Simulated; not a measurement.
# Li2Au2Sn2, a composed functional: a self-consistent calculation at fixed positions

Program: an electronic-structure code (development build), plane waves with its own PAW datasets. The cell is disordered. It was generated, and needn't be a real material.

## Input

Lengths are in Å, energies in eV and positions fractional. Keys for the starting density, mixing and convergence are left out.

```yaml
crystal:
  lattice:
    - [5.251654, 0.104259, -0.689174]
    - [0.834329, 4.692902, 0.576296]
    - [-0.470089, 0.728725, 5.250485]
  atoms:
    - { symbol: Li, position: [0.930555, 0.530626, 0.587037] }
    - { symbol: Li, position: [0.143052, 0.999377, 0.44773] }
    - { symbol: Au, position: [0.629087, 0.135206, 0.481796] }
    - { symbol: Au, position: [0.388295, 0.119665, 0.906368] }
    - { symbol: Sn, position: [0.708114, 0.508223, 0.016196] }
    - { symbol: Sn, position: [0.215645, 0.620155, 0.138483] }
kpoints:
  mp_grid: { grid: [4, 4, 4], shift: [0.0, 0.5, 0.5] }
magnetization:
  spin_polarized: false
scf:
  occupations: { method: methfessel_paxton, width: 0.0196 }
  lower_state_search: "off"
hamiltonian:
  pseudopotentials: { kind: paw }
  xc: { exchange: rpw86, correlation: lyp }
basis:
  ecutwfc: 420
```

## Result

- Free energy: -38981.8805 eV per cell, -6496.9801 eV per atom (its zero depends on the PAW datasets)
- Energy extrapolated to zero smearing: -38981.8804 eV per cell
- Valence electrons: 72
- k-points at the start of the run: 32
- Spin: not polarised

Electrons near each atom are the smooth valence density's integral over a sphere (radii in Å: Li 1.40, Au 1.40, Sn 1.40). The spheres may overlap, only waves up to 11 Å⁻¹ are summed, and the values aren't ionic charges.

| Atom | Electrons |
|---|---|
| Li 1 | 2.69 |
| Li 2 | 2.71 |
| Au 3 | 17.85 |
| Au 4 | 17.86 |
| Sn 5 | 12.34 |
| Sn 6 | 12.36 |

Long-wave Fourier components of the smooth valence density, as its integral over the cell times exp(-iG·r), in electrons:

| h k l | d, Å | Re | Im |
|---|---|---|---|
| 1 0 0 | 5.027 | -19.8 | 0.30 |
| 0 0 1 | 4.983 | 11.5 | -2.19 |
| 0 1 0 | 4.530 | 2.78 | -13.5 |
| 1 0 -1 | 4.132 | -2.23 | -8.31 |
| 0 1 1 | 3.961 | -6.18 | 16.6 |
| 1 1 0 | 3.853 | -6.39 | 11.4 |
| 1 0 1 | 3.144 | -3.98 | -16.7 |
| 1 -1 -1 | 3.116 | -0.41 | -16.7 |
| 1 1 1 | 3.106 | -0.61 | -24.8 |
| 1 -1 0 | 3.025 | -17.7 | -17.9 |
| 1 1 -1 | 2.993 | -11.3 | -1.51 |
| 0 1 -1 | 2.958 | -20.1 | -1.82 |
| 2 0 -1 | 2.532 | 1.61 | 5.88 |
| 1 0 -2 | 2.515 | -10.2 | 21.6 |

This state isn't known to be the ground state.
